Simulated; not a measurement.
# Er2Ni4Si4, PBE: a self-consistent calculation at fixed positions

Program: an electronic-structure code (development build), plane waves with its own PAW datasets. The cell is disordered. It was generated, and needn't be a real material.

## Input

Lengths are in Å, energies in eV and positions fractional. Keys for the starting density, mixing and convergence are left out.

```yaml
crystal:
  lattice:
    - [5.464321, 0.03562, -0.140917]
    - [-1.862825, 5.020996, -0.931215]
    - [1.097768, -0.239569, 5.74345]
  atoms:
    - { symbol: Er, position: [0.328612, 0.911185, 0.857925] }
    - { symbol: Er, position: [0.233085, 0.620866, 0.286651] }
    - { symbol: Ni, position: [0.559044, 0.541271, 0.562125] }
    - { symbol: Ni, position: [0.656116, 0.065473, 0.437401] }
    - { symbol: Ni, position: [0.724558, 0.439197, 0.152] }
    - { symbol: Ni, position: [0.918968, 0.464521, 0.680786] }
    - { symbol: Si, position: [0.305844, 0.156581, 0.325612] }
    - { symbol: Si, position: [0.923334, 0.967318, 0.64774] }
    - { symbol: Si, position: [0.227474, 0.35311, 0.823256] }
    - { symbol: Si, position: [0.943059, 0.11145, 0.102097] }
kpoints:
  mp_grid: { grid: [4, 4, 3], shift: [0.5, 0.0, 0.0] }
magnetization:
  spin_polarized: false
scf:
  occupations: { method: fermi_dirac }
  lower_state_search: "off"
hamiltonian:
  pseudopotentials: { kind: paw }
  xc: pbe
basis:
  ecutwfc: 420
```

## Result

- Free energy: -50074.7342 eV per cell, -5007.4734 eV per atom (its zero depends on the PAW datasets)
- Energy extrapolated to zero smearing: -50074.1749 eV per cell
- Valence electrons: 132
- k-points at the start of the run: 24
- Spin: not polarised

Electrons near each atom are the smooth valence density's integral over a sphere (radii in Å: Er 1.40, Ni 1.38, Si 1.40). The spheres may overlap, only waves up to 11 Å⁻¹ are summed, and the values aren't ionic charges.

| Atom | Electrons |
|---|---|
| Er 1 | 20.28 |
| Er 2 | 20.30 |
| Ni 3 | 17.91 |
| Ni 4 | 17.84 |
| Ni 5 | 17.48 |
| Ni 6 | 17.68 |
| Si 7 | 3.67 |
| Si 8 | 3.56 |
| Si 9 | 3.81 |
| Si 10 | 3.61 |

Long-wave Fourier components of the smooth valence density, as its integral over the cell times exp(-iG·r), in electrons:

| h k l | d, Å | Re | Im |
|---|---|---|---|
| 0 0 1 | 5.617 | -19.7 | -1.69 |
| 1 0 0 | 5.140 | -15.2 | 5.35 |
| 0 1 0 | 4.987 | -25.0 | 5.32 |
| 1 -1 0 | 4.288 | -38.6 | -7.98 |
| 0 1 -1 | 4.252 | 12.2 | -7.33 |
| 1 -1 1 | 3.954 | 6.35 | -15.8 |
| 1 0 1 | 3.951 | 12.7 | -11.8 |
| 1 0 -1 | 3.650 | 5.83 | -21.1 |
| 0 1 1 | 3.361 | 7.11 | 10.1 |
| 1 1 0 | 3.135 | 15.4 | -18.1 |
| 1 -1 -1 | 3.040 | -13.4 | -18.7 |
| 1 1 -1 | 2.859 | -28.1 | -2.37 |
| 0 0 2 | 2.808 | -10.8 | -2.86 |
| 0 1 -2 | 2.734 | 29.4 | -51.0 |

This state isn't known to be the ground state.
